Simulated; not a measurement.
# Sn2Se4, PBE: a self-consistent calculation at fixed positions

Program: an electronic-structure code (development build), plane waves with its own PAW datasets. The cell is a known structure type with other elements put in, at an estimated volume. It was generated, and needn't be a real material.

## Input

Lengths are in Å, energies in eV and positions fractional. Keys for the starting density, mixing and convergence are left out.

```yaml
crystal:
  lattice:
    - [3.656781, 0.0, 0.0]
    - [-1.828391, 3.166866, 0.0]
    - [0.0, 0.0, 13.322498]
  atoms:
    - { symbol: Sn, position: [0.0, 0.0, 0.25] }
    - { symbol: Sn, position: [0.0, 0.0, 0.75] }
    - { symbol: Se, position: [0.3333, 0.6667, 0.384] }
    - { symbol: Se, position: [0.6666, 0.3333, 0.884] }
    - { symbol: Se, position: [0.3333, 0.6667, 0.116] }
    - { symbol: Se, position: [0.6667, 0.3334, 0.616] }
kpoints:
  mp_grid: { grid: [6, 6, 2], shift: [0.0, 0.0, 0.0] }
magnetization:
  spin_polarized: false
scf:
  occupations: { method: fermi_dirac }
  lower_state_search: "off"
hamiltonian:
  pseudopotentials: { kind: paw }
  xc: pbe
basis:
  ecutwfc: 420
```

## Result

- Free energy: -33925.0399 eV per cell, -5654.1733 eV per atom (its zero depends on the PAW datasets)
- Energy extrapolated to zero smearing: -33924.9939 eV per cell
- Valence electrons: 92
- k-points at the start of the run: 26
- Spin: not polarised

Electrons near each atom are the smooth valence density's integral over a sphere (radii in Å: Sn 1.40, Se 1.40). The spheres may overlap, only waves up to 11 Å⁻¹ are summed, and the values aren't ionic charges.

| Atom | Electrons |
|---|---|
| Sn 1 | 12.16 |
| Sn 2 | 12.16 |
| Se 3 | 14.90 |
| Se 4 | 14.90 |
| Se 5 | 14.90 |
| Se 6 | 14.90 |

Long-wave Fourier components of the smooth valence density, as its integral over the cell times exp(-iG·r), in electrons:

| h k l | d, Å | Re | Im |
|---|---|---|---|
| 0 0 2 | 6.661 | -17.7 | 0.00 |
| 0 0 4 | 3.331 | -27.7 | 0.00 |
| 1 -1 0 | 3.167 | -5.57 | -0.01 |
| 1 0 0 | 3.167 | -5.56 | 0.00 |
| 0 1 0 | 3.167 | -5.56 | 0.00 |
| 1 -1 1 | 3.081 | 25.6 | 0.01 |
| 1 -1 -1 | 3.081 | -25.6 | -0.01 |
| 0 1 1 | 3.081 | 25.6 | -0.01 |
| 0 1 -1 | 3.081 | -25.6 | 0.00 |
| 1 0 1 | 3.081 | -25.6 | -0.01 |
| 1 0 -1 | 3.081 | 25.6 | 0.00 |
| 1 -1 2 | 2.860 | -17.9 | 0.00 |
| 1 -1 -2 | 2.860 | -17.9 | 0.00 |
| 0 1 2 | 2.860 | -17.9 | 0.01 |

This state isn't known to be the ground state.
